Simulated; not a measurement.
# Si4Os4I2, PBEsol: a self-consistent calculation at fixed positions

Program: an electronic-structure code (development build), plane waves with its own PAW datasets. The cell is a known structure type with other elements put in, at an estimated volume. It was generated, and needn't be a real material.

## Input

Lengths are in Å, energies in eV and positions fractional. Keys for the starting density, mixing and convergence are left out.

```yaml
crystal:
  lattice:
    - [5.37202465, 3.3247875, 0.0]
    - [5.37202465, -3.3247875, 0.0]
    - [0.0, 0.0, -5.87441782]
  atoms:
    - { symbol: Si, position: [0.3272, 0.0254, 0.7102] }
    - { symbol: Si, position: [0.6728, 0.9746, 0.2102] }
    - { symbol: Si, position: [0.9746, 0.6728, 0.7102] }
    - { symbol: Si, position: [0.0254, 0.3272, 0.2102] }
    - { symbol: Os, position: [0.339, 0.097, 0.358] }
    - { symbol: Os, position: [0.661, 0.903, 0.858] }
    - { symbol: Os, position: [0.903, 0.661, 0.358] }
    - { symbol: Os, position: [0.097, 0.339, 0.858] }
    - { symbol: I, position: [0.214, 0.786, 0.77] }
    - { symbol: I, position: [0.786, 0.214, 0.27] }
kpoints:
  mp_grid: { grid: [3, 3, 3], shift: [0.5, 0.5, 0.5] }
magnetization:
  spin_polarized: false
scf:
  occupations: { method: gaussian, width: 0.0397 }
  lower_state_search: "off"
hamiltonian:
  pseudopotentials: { kind: paw }
  xc: pbesol
basis:
  ecutwfc: 420
```

## Result

- Free energy: -62323.0268 eV per cell, -6232.3027 eV per atom (its zero depends on the PAW datasets)
- Energy extrapolated to zero smearing: -62323.0220 eV per cell
- Valence electrons: 114
- k-points at the start of the run: 8
- Spin: not polarised

Electrons near each atom are the smooth valence density's integral over a sphere (radii in Å: Si 1.40, Os 1.40, I 1.40). The spheres may overlap, only waves up to 11 Å⁻¹ are summed, and the values aren't ionic charges.

| Atom | Electrons |
|---|---|
| Si 1 | 6.09 |
| Si 2 | 6.09 |
| Si 3 | 6.09 |
| Si 4 | 6.09 |
| Os 5 | 15.51 |
| Os 6 | 15.51 |
| Os 7 | 15.51 |
| Os 8 | 15.51 |
| I 9 | 15.84 |
| I 10 | 15.84 |

Long-wave Fourier components of the smooth valence density, as its integral over the cell times exp(-iG·r), in electrons:

| h k l | d, Å | Re | Im |
|---|---|---|---|
| 0 1 0 | 5.654 | 17.1 | 0.00 |
| 1 0 0 | 5.654 | 17.1 | 0.00 |
| 1 1 0 | 5.372 | -27.6 | 0.00 |
| 0 1 1 | 4.074 | -21.9 | -1.73 |
| 0 1 -1 | 4.074 | 21.9 | -1.73 |
| 1 0 1 | 4.074 | 21.9 | 1.73 |
| 1 0 -1 | 4.074 | -21.9 | 1.73 |
| 1 -1 0 | 3.325 | -19.3 | 0.00 |
| 1 2 0 | 3.153 | -14.1 | 0.00 |
| 2 1 0 | 3.153 | -14.1 | 0.00 |
| 0 0 2 | 2.937 | -30.6 | 37.9 |
| 1 -1 1 | 2.893 | -15.0 | 22.1 |
| 1 -1 -1 | 2.893 | 15.0 | 22.1 |
| 0 2 0 | 2.827 | -18.1 | 0.00 |

This state isn't known to be the ground state.
